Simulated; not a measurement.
# AlPTm3Te3, r2SCAN: a self-consistent calculation at fixed positions

Program: an electronic-structure code (development build), plane waves with its own PAW datasets. The cell is a stack of two films. It was generated, and needn't be a real material.

## Input

Lengths are in Å, energies in eV and positions fractional. Keys for the starting density, mixing and convergence are left out.

```yaml
crystal:
  lattice:
    - [4.168159, 0.003593, 0.022321]
    - [2.080968, -3.548765, 0.012756]
    - [0.084104, -0.006941, 15.669034]
  atoms:
    - { symbol: Al, position: [0.095202, 0.684499, 0.0609] }
    - { symbol: P, position: [0.474277, 0.021904, 0.099549] }
    - { symbol: Tm, position: [0.73231, 0.622437, 0.254476], spin: 2.0 }
    - { symbol: Tm, position: [0.066172, 0.998575, 0.519561], spin: 2.0 }
    - { symbol: Tm, position: [0.43374, 0.27096, 0.787007], spin: 2.0 }
    - { symbol: Te, position: [0.385937, 0.377737, 0.388674] }
    - { symbol: Te, position: [0.677437, 0.633263, 0.666361] }
    - { symbol: Te, position: [0.048545, 0.985719, 0.929572] }
kpoints:
  mp_grid: { grid: [5, 5, 2], shift: [0.0, 0.0, 0.5] }
magnetization:
  spin_polarized: true
scf:
  occupations: { method: fermi_dirac }
hamiltonian:
  pseudopotentials: { kind: paw }
  xc: r2scan
basis:
  ecutwfc: 500
```

## Result

- Free energy: -61061.0003 eV per cell, -7632.6250 eV per atom (its zero depends on the PAW datasets)
- Energy extrapolated to zero smearing: -61060.8748 eV per cell
- Valence electrons: 125
- k-points at the start of the run: 25
- Spin: collinear
- Total spin moment of the cell: about 3.7 μB

Electrons near each atom are the smooth valence density's integral over a sphere (radii in Å: Al 1.40, P 1.39, Tm 1.40, Te 1.40). The spheres may overlap, only waves up to 11 Å⁻¹ are summed, and the values aren't ionic charges. The spin moments are the program's own, from other spheres that don't overlap.

| Atom | Electrons | Spin moment, μB |
|---|---|---|
| Al 1 | 2.28 | 0.00 |
| P 2 | 4.60 | -0.01 |
| Tm 3 | 20.77 | 1.27 |
| Tm 4 | 20.78 | 1.27 |
| Tm 5 | 20.80 | 1.37 |
| Te 6 | 14.29 | -0.01 |
| Te 7 | 14.31 | 0.00 |
| Te 8 | 14.32 | 0.00 |

Long-wave Fourier components of the smooth valence density, as its integral over the cell times exp(-iG·r), in electrons:

| h k l | d, Å | Re | Im |
|---|---|---|---|
| 0 0 1 | 15.668 | -16.9 | 8.46 |
| 0 0 2 | 7.834 | -12.1 | 12.9 |
| 0 0 3 | 5.223 | -6.70 | 8.11 |
| 0 0 4 | 3.917 | 22.9 | -2.22 |
| 1 0 0 | 3.597 | -6.48 | 1.71 |
| 1 1 0 | 3.592 | 5.59 | -4.68 |
| 0 1 0 | 3.551 | 0.61 | -2.94 |
| 1 0 1 | 3.513 | 9.95 | -2.96 |
| 1 1 1 | 3.508 | -19.4 | 15.9 |
| 1 0 -1 | 3.499 | -15.4 | 6.45 |
| 1 1 -1 | 3.494 | 4.41 | -3.20 |
| 0 1 1 | 3.463 | 19.9 | 12.7 |
| 0 1 -1 | 3.462 | -12.6 | -15.4 |
| 1 0 2 | 3.280 | 53.6 | -29.9 |

This state isn't known to be the ground state. An open f shell has many self-consistent states, and a run often ends in a higher one.
